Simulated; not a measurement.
# Na2OsC2O6, r2SCAN: a self-consistent calculation at fixed positions

Program: an electronic-structure code (development build), plane waves with its own PAW datasets. The cell is a known structure type with other elements put in, then strained and with its atoms displaced. It was generated, and needn't be a real material.

## Input

Lengths are in Å, energies in eV and positions fractional. Keys for the starting density, mixing and convergence are left out.

```yaml
crystal:
  lattice:
    - [4.986847, -0.035694, -0.044725]
    - [-2.524336, 4.31764, 0.023099]
    - [-2.553219, 1.452049, 5.490408]
  atoms:
    - { symbol: Na, position: [0.218285, 0.813874, 0.59348] }
    - { symbol: Na, position: [0.786891, 0.203229, 0.413915] }
    - { symbol: Os, position: [0.009662, 0.00861, 0.999538] }
    - { symbol: C, position: [0.399826, 0.564192, 0.247085] }
    - { symbol: C, position: [0.604426, 0.422132, 0.793318] }
    - { symbol: O, position: [0.706977, 0.689036, 0.225704] }
    - { symbol: O, position: [0.295186, 0.78426, 0.219723] }
    - { symbol: O, position: [0.208906, 0.325126, 0.215879] }
    - { symbol: O, position: [0.302482, 0.314893, 0.773894] }
    - { symbol: O, position: [0.691238, 0.23404, 0.759671] }
    - { symbol: O, position: [0.776313, 0.697739, 0.760026] }
kpoints:
  mp_grid: { grid: [4, 4, 4], shift: [0.0, 0.5, 0.0] }
magnetization:
  spin_polarized: false
scf:
  occupations: { method: fermi_dirac }
  lower_state_search: "off"
hamiltonian:
  pseudopotentials: { kind: paw }
  xc: r2scan
basis:
  ecutwfc: 500
```

## Result

- Free energy: -18285.1956 eV per cell, -1662.2905 eV per atom (its zero depends on the PAW datasets)
- Energy extrapolated to zero smearing: -18285.1890 eV per cell
- Valence electrons: 78
- k-points at the start of the run: 32
- Spin: not polarised

Electrons near each atom are the smooth valence density's integral over a sphere (radii in Å: Na 1.40, Os 1.40, C 1.06, O 0.95). The spheres may overlap, only waves up to 11 Å⁻¹ are summed, and the values aren't ionic charges.

| Atom | Electrons |
|---|---|
| Na 1 | 8.28 |
| Na 2 | 8.30 |
| Os 3 | 15.18 |
| C 4 | 6.22 |
| C 5 | 6.31 |
| O 6 | 5.92 |
| O 7 | 5.97 |
| O 8 | 6.30 |
| O 9 | 6.05 |
| O 10 | 5.98 |
| O 11 | 6.19 |

Long-wave Fourier components of the smooth valence density, as its integral over the cell times exp(-iG·r), in electrons:

| h k l | d, Å | Re | Im |
|---|---|---|---|
| 0 0 1 | 5.467 | 5.34 | 0.43 |
| 1 -1 -1 | 4.212 | 8.64 | -0.35 |
| 0 1 0 | 4.159 | 5.51 | -0.79 |
| 1 0 0 | 4.132 | 6.27 | -0.62 |
| 1 0 -1 | 3.823 | 12.4 | -0.74 |
| 1 -1 0 | 3.811 | 9.39 | -0.86 |
| 0 1 1 | 3.808 | 10.2 | 0.13 |
| 1 -1 -2 | 3.004 | -0.45 | -0.32 |
| 0 1 -1 | 2.967 | 0.17 | -0.98 |
| 1 0 1 | 2.941 | 1.80 | -2.49 |
| 0 0 2 | 2.734 | -13.8 | -1.61 |
| 1 0 -2 | 2.625 | 28.2 | 0.14 |
| 0 1 2 | 2.608 | 30.4 | -2.21 |
| 1 -1 1 | 2.597 | 29.6 | 0.74 |

This state isn't known to be the ground state.
